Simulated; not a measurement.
# SnH6K2O6, PBE: a self-consistent calculation at fixed positions

Program: an electronic-structure code (development build), plane waves with its own PAW datasets. The cell is a slab in vacuum. It was generated, and needn't be a real material.

## Input

Lengths are in Å, energies in eV and positions fractional. Keys for the starting density, mixing and convergence are left out.

```yaml
crystal:
  lattice:
    - [5.632645, 0.0, 0.0]
    - [-0.618947, 13.097007, 0.0]
    - [0.0, 0.0, 10.332591]
  atoms:
    - { symbol: Sn, position: [0.722265, 0.682533, 0.183582] }
    - { symbol: H, position: [0.004254, 0.759994, 0.022392] }
    - { symbol: H, position: [0.045715, 0.23184, 0.066605] }
    - { symbol: H, position: [0.423682, 0.036815, 0.113725] }
    - { symbol: H, position: [0.763356, 0.970333, 0.134672] }
    - { symbol: H, position: [0.72874, 0.497107, 0.081107] }
    - { symbol: H, position: [0.346121, 0.69369, 0.034622] }
    - { symbol: K, position: [0.52753, 0.230642, 0.033112] }
    - { symbol: K, position: [0.242021, 0.501256, 0.120278] }
    - { symbol: O, position: [0.001934, 0.691822, 0.060886] }
    - { symbol: O, position: [0.674775, 0.835526, 0.192553] }
    - { symbol: O, position: [0.26634, 0.053344, 0.138572] }
    - { symbol: O, position: [0.76708, 0.03785, 0.095364] }
    - { symbol: O, position: [0.769992, 0.526752, 0.169806] }
    - { symbol: O, position: [0.495798, 0.678588, 0.014813] }
kpoints:
  mp_grid: { grid: [3, 2, 1], shift: [0.5, 0.5, 0.0] }
magnetization:
  spin_polarized: false
scf:
  occupations: { method: fermi_dirac }
  lower_state_search: "off"
hamiltonian:
  pseudopotentials: { kind: paw }
  xc: pbe
basis:
  ecutwfc: 420
```

## Result

- Free energy: -12591.1589 eV per cell, -839.4106 eV per atom (its zero depends on the PAW datasets)
- Energy extrapolated to zero smearing: -12590.9718 eV per cell
- Valence electrons: 74
- k-points at the start of the run: 3
- Spin: not polarised

Electrons near each atom are the smooth valence density's integral over a sphere (radii in Å: Sn 1.40, H 0.66, K 1.40, O 0.95). The spheres may overlap, only waves up to 11 Å⁻¹ are summed, and the values aren't ionic charges.

| Atom | Electrons |
|---|---|
| Sn 1 | 12.43 |
| H 2 | 1.02 |
| H 3 | 0.50 |
| H 4 | 1.09 |
| H 5 | 1.03 |
| H 6 | 0.93 |
| H 7 | 1.26 |
| K 8 | 7.79 |
| K 9 | 7.81 |
| O 10 | 5.83 |
| O 11 | 5.39 |
| O 12 | 5.57 |
| O 13 | 5.58 |
| O 14 | 5.76 |
| O 15 | 5.84 |

Long-wave Fourier components of the smooth valence density, as its integral over the cell times exp(-iG·r), in electrons:

| h k l | d, Å | Re | Im |
|---|---|---|---|
| 0 1 0 | 13.097 | -7.90 | 18.5 |
| 0 0 1 | 10.333 | 49.5 | -43.4 |
| 0 1 1 | 8.112 | 9.87 | 12.9 |
| 0 1 -1 | 8.112 | -19.0 | 3.18 |
| 0 2 0 | 6.548 | -3.30 | -23.2 |
| 1 0 0 | 5.626 | -9.89 | 15.9 |
| 0 2 1 | 5.531 | -15.3 | -21.5 |
| 0 2 -1 | 5.531 | 7.18 | -13.8 |
| 1 -1 0 | 5.260 | 12.1 | -2.81 |
| 0 0 2 | 5.166 | 5.28 | -45.3 |
| 1 1 0 | 5.083 | -16.0 | 2.18 |
| 1 0 1 | 4.941 | 6.68 | 8.73 |
| 1 0 -1 | 4.941 | -21.2 | 2.43 |
| 0 1 2 | 4.806 | 10.5 | -4.02 |

This state isn't known to be the ground state.
